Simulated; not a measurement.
# WI6Cl2, revPBE: a self-consistent calculation at fixed positions

Program: an electronic-structure code (development build), plane waves with its own PAW datasets. The cell is a known structure type with other elements put in, then strained and with its atoms displaced. It was generated, and needn't be a real material.

## Input

Lengths are in Å, energies in eV and positions fractional. Keys for the starting density, mixing and convergence are left out.

```yaml
crystal:
  lattice:
    - [0.035238, 5.378207, 5.500485]
    - [5.570759, -0.039435, 5.575158]
    - [5.598334, 5.480455, -0.06701]
  atoms:
    - { symbol: W, position: [0.998311, 0.988608, 0.99408] }
    - { symbol: I, position: [0.755891, 0.24367, 0.266104] }
    - { symbol: I, position: [0.238301, 0.766096, 0.207265] }
    - { symbol: I, position: [0.232948, 0.75297, 0.761701] }
    - { symbol: I, position: [0.757914, 0.217665, 0.746863] }
    - { symbol: I, position: [0.237683, 0.229131, 0.796233] }
    - { symbol: I, position: [0.753954, 0.769327, 0.223514] }
    - { symbol: Cl, position: [0.215799, 0.261889, 0.235453] }
    - { symbol: Cl, position: [0.749053, 0.744334, 0.766067] }
kpoints:
  mp_grid: { grid: [3, 3, 3], shift: [0.0, 0.0, 0.5] }
magnetization:
  spin_polarized: false
scf:
  occupations: { method: fermi_dirac }
  lower_state_search: "off"
hamiltonian:
  pseudopotentials: { kind: paw }
  xc: revpbe
basis:
  ecutwfc: 420
```

## Result

- Free energy: -57673.2780 eV per cell, -6408.1420 eV per atom (its zero depends on the PAW datasets)
- Energy extrapolated to zero smearing: -57673.0903 eV per cell
- Valence electrons: 130
- k-points at the start of the run: 14
- Spin: not polarised

Electrons near each atom are the smooth valence density's integral over a sphere (radii in Å: W 1.40, I 1.40, Cl 1.28). The spheres may overlap, only waves up to 11 Å⁻¹ are summed, and the values aren't ionic charges.

| Atom | Electrons |
|---|---|
| W 1 | 12.40 |
| I 2 | 14.97 |
| I 3 | 15.14 |
| I 4 | 15.08 |
| I 5 | 15.04 |
| I 6 | 15.03 |
| I 7 | 15.08 |
| Cl 8 | 6.03 |
| Cl 9 | 6.03 |

Long-wave Fourier components of the smooth valence density, as its integral over the cell times exp(-iG·r), in electrons:

| h k l | d, Å | Re | Im |
|---|---|---|---|
| 0 0 1 | 6.460 | 23.0 | 0.61 |
| 0 1 0 | 6.416 | 20.3 | 1.08 |
| 1 1 1 | 6.355 | 7.83 | 1.56 |
| 1 0 0 | 6.301 | 18.5 | 0.46 |
| 1 1 0 | 5.570 | 28.1 | 2.08 |
| 0 1 1 | 5.567 | 27.1 | 7.60 |
| 1 0 1 | 5.447 | 28.2 | -7.45 |
| 0 1 -1 | 3.946 | -3.35 | 3.27 |
| 1 2 1 | 3.941 | -6.88 | 10.0 |
| 1 0 -1 | 3.934 | -4.82 | -7.43 |
| 1 1 2 | 3.916 | -5.17 | -5.09 |
| 1 -1 0 | 3.871 | -5.34 | 1.39 |
| 2 1 1 | 3.845 | -5.76 | -2.33 |
| 1 1 -1 | 3.378 | 4.41 | -0.75 |

This state isn't known to be the ground state.
